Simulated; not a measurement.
# BYbCl3, PBE: a self-consistent calculation at fixed positions

Program: an electronic-structure code (development build), plane waves with its own PAW datasets. The cell is a known structure type with other elements put in, at an estimated volume. It was generated, and needn't be a real material.

## Input

Lengths are in Å, energies in eV and positions fractional. Keys for the starting density, mixing and convergence are left out.

```yaml
crystal:
  lattice:
    - [4.812464, 0.0, 0.0]
    - [0.0, 4.812464, 0.0]
    - [0.0, 0.0, 4.812464]
  atoms:
    - { symbol: B, position: [0.5, 0.5, 0.5] }
    - { symbol: Yb, position: [0.0, 0.0, 0.0] }
    - { symbol: Cl, position: [0.0, 0.5, 0.5] }
    - { symbol: Cl, position: [0.5, 0.0, 0.5] }
    - { symbol: Cl, position: [0.5, 0.5, 0.0] }
kpoints:
  mp_grid: { grid: [4, 4, 4], shift: [0.0, 0.0, 0.0] }
magnetization:
  spin_polarized: false
scf:
  occupations: { method: gaussian, width: 0.1394 }
  lower_state_search: "off"
hamiltonian:
  pseudopotentials: { kind: paw }
  xc: pbe
basis:
  ecutwfc: 420
```

## Result

- Free energy: -17191.5571 eV per cell, -3438.3114 eV per atom (its zero depends on the PAW datasets)
- Energy extrapolated to zero smearing: -17191.5498 eV per cell
- Valence electrons: 48
- k-points at the start of the run: 10
- Spin: not polarised

Electrons near each atom are the smooth valence density's integral over a sphere (radii in Å: B 1.15, Yb 1.40, Cl 1.28). The spheres may overlap, only waves up to 11 Å⁻¹ are summed, and the values aren't ionic charges.

| Atom | Electrons |
|---|---|
| B 1 | 2.19 |
| Yb 2 | 21.85 |
| Cl 3 | 6.20 |
| Cl 4 | 6.20 |
| Cl 5 | 6.20 |

Long-wave Fourier components of the smooth valence density, as its integral over the cell times exp(-iG·r), in electrons:

| h k l | d, Å | Re | Im |
|---|---|---|---|
| 0 0 1 | 4.812 | 12.5 | 0.00 |
| 0 1 0 | 4.812 | 12.5 | 0.00 |
| 1 0 0 | 4.812 | 12.5 | 0.00 |
| 0 1 1 | 3.403 | 15.0 | 0.00 |
| 0 1 -1 | 3.403 | 15.0 | 0.00 |
| 1 0 1 | 3.403 | 15.0 | 0.00 |
| 1 0 -1 | 3.403 | 15.0 | 0.00 |
| 1 1 0 | 3.403 | 15.0 | 0.00 |
| 1 -1 0 | 3.403 | 15.0 | 0.00 |
| 1 1 1 | 2.779 | 24.1 | 0.00 |
| 1 1 -1 | 2.779 | 24.1 | 0.00 |
| 1 -1 1 | 2.779 | 24.1 | 0.00 |
| 1 -1 -1 | 2.779 | 24.1 | 0.00 |
| 0 0 2 | 2.406 | 22.1 | 0.00 |

This state isn't known to be the ground state.
